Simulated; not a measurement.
# Sb2Mg2Ag2, a composed functional: a self-consistent calculation at fixed positions

Program: an electronic-structure code (development build), plane waves with its own PAW datasets. The cell is a crystal's, with a point defect. It was generated, and needn't be a real material.

## Input

Lengths are in Å, energies in eV and positions fractional. Keys for the starting density, mixing and convergence are left out.

```yaml
crystal:
  lattice:
    - [4.405082, 0.013192, 0.032125]
    - [0.013192, 4.405404, 0.022442]
    - [0.050075, 0.034982, 6.925055]
  atoms:
    - { symbol: Sb, position: [0.288498, 0.24344, 0.700455] }
    - { symbol: Mg, position: [0.714488, 0.768937, 0.245514] }
    - { symbol: Ag, position: [0.741871, 0.236395, 0.007463] }
    - { symbol: Ag, position: [0.277404, 0.751834, 0.014841] }
    - { symbol: Sb, position: [0.210566, 0.232573, 0.334204] }
    - { symbol: Mg, position: [0.768043, 0.744726, 0.683091] }
kpoints:
  mp_grid: { grid: [4, 4, 3], shift: [0.5, 0.0, 0.0] }
magnetization:
  spin_polarized: false
scf:
  occupations: { method: fermi_dirac, width: 0.0798 }
  lower_state_search: "off"
hamiltonian:
  pseudopotentials: { kind: paw }
  xc: { exchange: pbe, correlation: none }
basis:
  ecutwfc: 420
```

## Result

- Free energy: -31684.8366 eV per cell, -5280.8061 eV per atom (its zero depends on the PAW datasets)
- Energy extrapolated to zero smearing: -31684.8044 eV per cell
- Valence electrons: 88
- k-points at the start of the run: 24
- Spin: not polarised

Electrons near each atom are the smooth valence density's integral over a sphere (radii in Å: Sb 1.40, Mg 1.40, Ag 1.40). The spheres may overlap, only waves up to 11 Å⁻¹ are summed, and the values aren't ionic charges.

| Atom | Electrons |
|---|---|
| Sb 1 | 13.24 |
| Mg 2 | 9.05 |
| Ag 3 | 18.08 |
| Ag 4 | 18.09 |
| Sb 5 | 13.19 |
| Mg 6 | 8.83 |

Long-wave Fourier components of the smooth valence density, as the integral over the cell of the density times exp(-iG·r), in electrons:

| h k l | d, Å | Re | Im |
|---|---|---|---|
| 0 0 1 | 6.924 | 20.5 | -2.07 |
| 0 1 0 | 4.405 | 3.93 | -6.34 |
| 1 0 0 | 4.405 | -4.30 | -5.77 |
| 1 0 1 | 3.741 | -3.33 | 3.73 |
| 0 1 1 | 3.734 | 3.13 | 3.68 |
| 0 1 -1 | 3.700 | -1.46 | 7.27 |
| 1 0 -1 | 3.692 | -4.93 | 7.25 |
| 0 0 2 | 3.462 | 1.93 | -7.07 |
| 1 1 0 | 3.124 | -6.23 | -2.15 |
| 1 -1 0 | 3.106 | 5.92 | 2.63 |
| 1 1 1 | 2.866 | 27.7 | -2.01 |
| 1 -1 1 | 2.837 | -26.6 | 4.91 |
| 1 -1 -1 | 2.830 | -39.9 | 1.07 |
| 1 1 -1 | 2.829 | 38.3 | 2.28 |

This state isn't known to be the ground state.
